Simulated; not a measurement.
# La4Co4Al2C2, r2SCAN: a self-consistent calculation at fixed positions

Program: an electronic-structure code (development build), plane waves with its own PAW datasets. The cell is strained, with displaced atoms. It was generated, and needn't be a real material.

## Input

Lengths are in Å, energies in eV and positions fractional. Keys for the starting density, mixing and convergence are left out.

```yaml
crystal:
  lattice:
    - [2.101685, 3.071576, 4.567475]
    - [4.205039, -6.145347, 0.000709]
    - [2.101564, 3.072547, -4.568073]
  atoms:
    - { symbol: La, position: [0.453095, 0.260468, 0.080581] }
    - { symbol: La, position: [0.950649, 0.767657, 0.567858] }
    - { symbol: La, position: [0.063211, 0.265076, 0.431684] }
    - { symbol: La, position: [0.560497, 0.751302, 0.935691] }
    - { symbol: Co, position: [0.646892, 0.347284, 0.647294] }
    - { symbol: Co, position: [0.143235, 0.854026, 0.138363] }
    - { symbol: Co, position: [0.861263, 0.141661, 0.864728] }
    - { symbol: Co, position: [0.363025, 0.637343, 0.362445] }
    - { symbol: Al, position: [0.489914, 0.997288, 0.498918] }
    - { symbol: Al, position: [0.008041, 0.490364, 0.000581] }
    - { symbol: C, position: [0.993571, 0.993577, 0.990601] }
    - { symbol: C, position: [0.504356, 0.502522, 0.517043] }
kpoints:
  mp_grid: { grid: [3, 3, 3], shift: [0.5, 0.0, 0.5] }
magnetization:
  spin_polarized: false
scf:
  occupations: { method: fermi_dirac }
  lower_state_search: "off"
hamiltonian:
  pseudopotentials: { kind: paw }
  xc: r2scan
basis:
  ecutwfc: 500
```

## Result

- Free energy: -47172.5159 eV per cell, -3931.0430 eV per atom (its zero depends on the PAW datasets)
- Energy extrapolated to zero smearing: -47172.3920 eV per cell
- Valence electrons: 126
- k-points at the start of the run: 14
- Spin: not polarised

Electrons near each atom are the smooth valence density's integral over a sphere (radii in Å: La 1.40, Co 1.39, Al 1.40, C 1.06). The spheres may overlap, only waves up to 11 Å⁻¹ are summed, and the values aren't ionic charges.

| Atom | Electrons |
|---|---|
| La 1 | 8.22 |
| La 2 | 8.22 |
| La 3 | 8.23 |
| La 4 | 8.22 |
| Co 5 | 17.13 |
| Co 6 | 17.14 |
| Co 7 | 17.30 |
| Co 8 | 17.23 |
| Al 9 | 2.25 |
| Al 10 | 2.26 |
| C 11 | 4.10 |
| C 12 | 4.03 |

Long-wave Fourier components of the smooth valence density, as its integral over the cell times exp(-iG·r), in electrons:

| h k l | d, Å | Re | Im |
|---|---|---|---|
| 0 1 0 | 6.940 | -0.15 | -0.57 |
| 0 0 1 | 5.526 | 0.66 | 0.21 |
| 1 0 0 | 5.525 | 0.06 | 0.31 |
| 0 1 -1 | 5.099 | 2.40 | -1.13 |
| 1 -1 0 | 5.098 | 0.12 | 1.10 |
| 1 0 -1 | 4.568 | 50.2 | 0.43 |
| 1 1 0 | 3.819 | 52.6 | 1.30 |
| 0 1 1 | 3.819 | 49.8 | 1.41 |
| 1 1 -1 | 3.816 | 0.82 | -1.65 |
| 1 -1 -1 | 3.815 | -0.21 | 0.18 |
| 1 -1 1 | 3.682 | 0.25 | -1.04 |
| 0 2 0 | 3.470 | -25.7 | 2.23 |
| 1 0 1 | 3.469 | -23.2 | 1.76 |
| 0 2 -1 | 3.416 | 0.17 | 0.56 |

This state isn't known to be the ground state.
